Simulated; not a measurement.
# Tl3C3PbLiO3, PBE: a self-consistent calculation at fixed positions

Program: an electronic-structure code (development build), plane waves with its own PAW datasets. The cell is a stack of two films. It was generated, and needn't be a real material.

## Input

Lengths are in Å, energies in eV and positions fractional. Keys for the starting density, mixing and convergence are left out.

```yaml
crystal:
  lattice:
    - [3.940391, 0.051335, 0.004345]
    - [0.051335, 4.011098, -0.126933]
    - [0.018552, -0.541915, 17.055452]
  atoms:
    - { symbol: Tl, position: [0.494119, 0.6634, 0.17656] }
    - { symbol: Tl, position: [0.470348, 0.639737, 0.414446] }
    - { symbol: Tl, position: [0.470633, 0.664359, 0.659597] }
    - { symbol: C, position: [0.988425, 0.163048, 0.063493] }
    - { symbol: C, position: [0.963888, 0.138373, 0.308898] }
    - { symbol: C, position: [0.972779, 0.182548, 0.542838] }
    - { symbol: Pb, position: [0.556924, 0.921618, 0.803742] }
    - { symbol: Li, position: [0.107486, 0.48512, 0.913869] }
    - { symbol: O, position: [0.094277, 0.969015, 0.915583] }
    - { symbol: O, position: [0.086568, 0.445204, 0.79273] }
    - { symbol: O, position: [0.592637, 0.461407, 0.910788] }
kpoints:
  mp_grid: { grid: [5, 5, 1], shift: [0.5, 0.0, 0.5] }
magnetization:
  spin_polarized: false
scf:
  occupations: { method: gaussian, width: 0.028 }
  lower_state_search: "off"
hamiltonian:
  pseudopotentials: { kind: paw }
  xc: pbe
basis:
  ecutwfc: 420
```

## Result

- Free energy: -48871.7092 eV per cell, -4442.8827 eV per atom (its zero depends on the PAW datasets)
- Energy extrapolated to zero smearing: -48871.7069 eV per cell
- Valence electrons: 86
- k-points at the start of the run: 13
- Spin: not polarised

Electrons near each atom are the smooth valence density's integral over a sphere (radii in Å: Tl 1.40, C 1.06, Pb 1.40, Li 1.40, O 0.95). The spheres may overlap, only waves up to 11 Å⁻¹ are summed, and the values aren't ionic charges.

| Atom | Electrons |
|---|---|
| Tl 1 | 11.07 |
| Tl 2 | 11.07 |
| Tl 3 | 11.20 |
| C 4 | 2.84 |
| C 5 | 2.94 |
| C 6 | 2.92 |
| Pb 7 | 11.79 |
| Li 8 | 3.68 |
| O 9 | 5.31 |
| O 10 | 5.39 |
| O 11 | 5.33 |

Long-wave Fourier components of the smooth valence density, as its integral over the cell times exp(-iG·r), in electrons:

| h k l | d, Å | Re | Im |
|---|---|---|---|
| 0 0 1 | 17.030 | 5.18 | 15.0 |
| 0 0 2 | 8.515 | -11.6 | 12.0 |
| 0 0 3 | 5.677 | -12.0 | -2.51 |
| 0 0 4 | 4.257 | -14.2 | 11.2 |
| 0 1 0 | 4.004 | -8.98 | 17.0 |
| 0 1 -1 | 3.954 | 5.06 | -7.73 |
| 1 0 0 | 3.939 | -20.3 | -2.98 |
| 0 1 1 | 3.844 | 3.66 | -1.74 |
| 1 0 1 | 3.841 | 7.45 | -0.42 |
| 1 0 -1 | 3.835 | 5.63 | 1.85 |
| 0 1 -2 | 3.715 | -4.04 | -11.2 |
| 1 0 2 | 3.580 | 10.3 | 2.88 |
| 1 0 -2 | 3.571 | 9.90 | -4.40 |
| 0 1 2 | 3.538 | 3.39 | -5.39 |

This state isn't known to be the ground state.
